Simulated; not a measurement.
# B6C4Y4, r2SCAN: a self-consistent calculation at fixed positions

Program: an electronic-structure code (development build), plane waves with its own PAW datasets. The cell is strained, with displaced atoms. It was generated, and needn't be a real material.

## Input

Lengths are in Å, energies in eV and positions fractional. Keys for the starting density, mixing and convergence are left out.

```yaml
crystal:
  lattice:
    - [3.41117, -0.065328, 3.699564]
    - [1.709004, -6.675965, 0.120623]
    - [3.461745, 0.074456, -3.746992]
  atoms:
    - { symbol: B, position: [0.984309, 0.995069, 0.023236] }
    - { symbol: B, position: [0.501384, 0.011244, 0.48814] }
    - { symbol: C, position: [0.055814, 0.793254, 0.077146] }
    - { symbol: C, position: [0.546286, 0.784534, 0.56264] }
    - { symbol: C, position: [0.452828, 0.205403, 0.447427] }
    - { symbol: C, position: [0.942852, 0.21669, 0.961561] }
    - { symbol: B, position: [0.119455, 0.568827, 0.105713] }
    - { symbol: B, position: [0.611627, 0.539684, 0.630169] }
    - { symbol: B, position: [0.396793, 0.445778, 0.388805] }
    - { symbol: B, position: [0.900677, 0.426675, 0.895879] }
    - { symbol: "Y", position: [0.434824, 0.299313, 0.93857] }
    - { symbol: "Y", position: [0.9077, 0.276216, 0.43934] }
    - { symbol: "Y", position: [0.056993, 0.739098, 0.588762] }
    - { symbol: "Y", position: [0.566988, 0.746222, 0.069911] }
kpoints:
  mp_grid: { grid: [4, 3, 4], shift: [0.5, 0.5, 0.0] }
magnetization:
  spin_polarized: false
scf:
  occupations: { method: fermi_dirac }
  lower_state_search: "off"
hamiltonian:
  pseudopotentials: { kind: paw }
  xc: r2scan
basis:
  ecutwfc: 500
```

## Result

- Free energy: -17391.3886 eV per cell, -1242.2420 eV per atom (its zero depends on the PAW datasets)
- Energy extrapolated to zero smearing: -17391.3218 eV per cell
- Valence electrons: 78
- k-points at the start of the run: 24
- Spin: not polarised

Electrons near each atom are the smooth valence density's integral over a sphere (radii in Å: B 1.15, C 1.06, Y 1.40). The spheres may overlap, only waves up to 11 Å⁻¹ are summed, and the values aren't ionic charges.

| Atom | Electrons |
|---|---|
| B 1 | 3.83 |
| B 2 | 3.89 |
| C 3 | 4.45 |
| C 4 | 4.12 |
| C 5 | 4.41 |
| C 6 | 4.37 |
| B 7 | 3.36 |
| B 8 | 3.24 |
| B 9 | 3.23 |
| B 10 | 3.56 |
| Y 11 | 9.11 |
| Y 12 | 9.05 |
| Y 13 | 8.99 |
| Y 14 | 8.98 |

Long-wave Fourier components of the smooth valence density, as its integral over the cell times exp(-iG·r), in electrons:

| h k l | d, Å | Re | Im |
|---|---|---|---|
| 0 1 0 | 6.675 | -6.29 | 0.13 |
| 0 0 1 | 5.020 | 0.69 | 0.00 |
| 1 0 0 | 4.907 | -0.70 | 1.78 |
| 1 1 0 | 4.415 | 2.44 | 1.24 |
| 0 1 1 | 4.362 | -1.46 | -0.81 |
| 0 1 -1 | 3.735 | -0.30 | 2.02 |
| 1 0 -1 | 3.721 | -3.27 | -1.77 |
| 1 -1 0 | 3.612 | -0.58 | -0.17 |
| 0 2 0 | 3.337 | -23.7 | 4.48 |
| 1 0 1 | 3.330 | -2.16 | -0.60 |
| 1 1 1 | 3.326 | -2.60 | 0.76 |
| 1 1 -1 | 3.305 | 2.81 | 0.26 |
| 1 -1 -1 | 3.198 | 3.71 | 1.45 |
| 1 2 0 | 3.072 | -1.03 | -2.42 |

This state isn't known to be the ground state.
